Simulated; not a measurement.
# F6MgPd, r2SCAN: a self-consistent calculation at fixed positions

Program: an electronic-structure code (development build), plane waves with its own PAW datasets. The cell is strained, with displaced atoms. It was generated, and needn't be a real material.

## Input

Lengths are in Å, energies in eV and positions fractional. Keys for the starting density, mixing and convergence are left out.

```yaml
crystal:
  lattice:
    - [2.492213, 4.371434, -0.018589]
    - [-2.536666, 4.397099, -0.023514]
    - [0.019261, -2.944777, 4.576831]
  atoms:
    - { symbol: F, position: [0.255981, 0.622079, 0.776951] }
    - { symbol: F, position: [0.907556, 0.239089, 0.767] }
    - { symbol: F, position: [0.624061, 0.913866, 0.780029] }
    - { symbol: F, position: [0.756818, 0.382858, 0.231729] }
    - { symbol: F, position: [0.09208, 0.753749, 0.216314] }
    - { symbol: F, position: [0.379944, 0.087638, 0.22397] }
    - { symbol: Mg, position: [0.494592, 0.502575, 0.500268] }
    - { symbol: Pd, position: [0.99929, 0.008574, 0.002678] }
kpoints:
  mp_grid: { grid: [4, 4, 4], shift: [0.5, 0.5, 0.5] }
magnetization:
  spin_polarized: false
scf:
  occupations: { method: fermi_dirac, width: 0.0877 }
  lower_state_search: "off"
hamiltonian:
  pseudopotentials: { kind: paw }
  xc: r2scan
basis:
  ecutwfc: 500
```

## Result

- Free energy: -13771.7222 eV per cell, -1721.4653 eV per atom (its zero depends on the PAW datasets)
- Energy extrapolated to zero smearing: -13771.7222 eV per cell
- Valence electrons: 70
- k-points at the start of the run: 32
- Spin: not polarised

Electrons near each atom are the smooth valence density's integral over a sphere (radii in Å: F 0.96, Mg 1.40, Pd 1.40). The spheres may overlap, only waves up to 11 Å⁻¹ are summed, and the values aren't ionic charges.

| Atom | Electrons |
|---|---|
| F 1 | 6.74 |
| F 2 | 6.75 |
| F 3 | 6.76 |
| F 4 | 6.75 |
| F 5 | 6.75 |
| F 6 | 6.77 |
| Mg 7 | 9.15 |
| Pd 8 | 18.43 |

Long-wave Fourier components of the smooth valence density, as the integral over the cell of the density times exp(-iG·r), in electrons:

| h k l | d, Å | Re | Im |
|---|---|---|---|
| 0 0 1 | 4.563 | 12.2 | -0.18 |
| 1 1 -1 | 4.187 | 7.80 | -0.64 |
| 0 1 0 | 4.165 | 7.90 | -0.50 |
| 1 0 0 | 4.136 | 7.26 | -0.09 |
| 0 1 -1 | 3.701 | 23.4 | -0.08 |
| 1 1 0 | 3.676 | 23.8 | -0.57 |
| 1 0 -1 | 3.672 | 23.2 | 0.29 |
| 1 1 -2 | 2.710 | 14.3 | 0.75 |
| 0 1 1 | 2.688 | 15.4 | 0.31 |
| 1 0 1 | 2.684 | 14.6 | -0.61 |
| 1 2 -1 | 2.538 | 2.25 | -0.64 |
| 2 1 -1 | 2.516 | 1.60 | 0.64 |
| 1 -1 0 | 2.514 | 2.07 | 1.19 |
| 0 1 -2 | 2.328 | 1.82 | 0.37 |

This state isn't known to be the ground state.
